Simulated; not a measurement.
# Cu2FeSnS4, r2SCAN: a self-consistent calculation at fixed positions

Program: an electronic-structure code (development build), plane waves with its own PAW datasets. The cell is disordered. It was generated, and needn't be a real material.

## Input

Lengths are in Å, energies in eV and positions fractional. Keys for the starting density, mixing and convergence are left out.

```yaml
crystal:
  lattice:
    - [5.594036, -0.039954, 0.342505]
    - [-0.265706, 5.921367, -1.025705]
    - [-0.020877, 1.258603, 5.285026]
  atoms:
    - { symbol: Cu, position: [0.894873, 0.59007, 0.269939] }
    - { symbol: Cu, position: [0.407691, 0.865864, 0.230546] }
    - { symbol: Fe, position: [0.935148, 0.091144, 0.139006] }
    - { symbol: Sn, position: [0.696934, 0.805566, 0.740078] }
    - { symbol: S, position: [0.250955, 0.489603, 0.639737] }
    - { symbol: S, position: [0.334077, 0.411685, 0.113958] }
    - { symbol: S, position: [0.175734, 0.019942, 0.662475] }
    - { symbol: S, position: [0.590722, 0.227989, 0.4953] }
kpoints:
  mp_grid: { grid: [3, 3, 4], shift: [0.5, 0.5, 0.5] }
magnetization:
  spin_polarized: false
scf:
  occupations: { method: fermi_dirac }
  lower_state_search: "off"
hamiltonian:
  pseudopotentials: { kind: paw }
  xc: r2scan
basis:
  ecutwfc: 500
```

## Result

- Free energy: -27401.4557 eV per cell, -3425.1820 eV per atom (its zero depends on the PAW datasets)
- Energy extrapolated to zero smearing: -27401.3290 eV per cell
- Valence electrons: 92
- k-points at the start of the run: 18
- Spin: not polarised

Electrons near each atom are the smooth valence density's integral over a sphere (radii in Å: Cu 1.40, Fe 1.40, Sn 1.40, S 1.32). The spheres may overlap, only waves up to 11 Å⁻¹ are summed, and the values aren't ionic charges.

| Atom | Electrons |
|---|---|
| Cu 1 | 17.97 |
| Cu 2 | 17.97 |
| Fe 3 | 14.85 |
| Sn 4 | 11.95 |
| S 5 | 4.94 |
| S 6 | 4.96 |
| S 7 | 5.02 |
| S 8 | 5.04 |

Long-wave Fourier components of the smooth valence density, as the integral over the cell of the density times exp(-iG·r), in electrons:

| h k l | d, Å | Re | Im |
|---|---|---|---|
| 0 1 0 | 5.991 | 9.59 | 17.5 |
| 1 0 0 | 5.585 | 4.28 | 7.29 |
| 0 0 1 | 5.413 | 1.79 | -29.4 |
| 1 -1 0 | 4.224 | -2.69 | 5.73 |
| 0 1 1 | 4.155 | 12.4 | -1.72 |
| 1 0 1 | 4.005 | 4.74 | -8.85 |
| 1 1 0 | 3.958 | -13.0 | -12.2 |
| 0 1 -1 | 3.891 | 2.19 | -2.25 |
| 1 0 -1 | 3.779 | 5.84 | 8.68 |
| 1 -1 -1 | 3.334 | 13.2 | -10.1 |
| 1 1 1 | 3.333 | -7.78 | -3.49 |
| 1 -1 1 | 3.326 | -1.67 | 32.2 |
| 1 1 -1 | 3.074 | 23.2 | -3.98 |
| 0 2 0 | 2.995 | 6.63 | -2.58 |

This state isn't known to be the ground state. Spin polarisation was switched off, and a magnetic state may lie much lower.
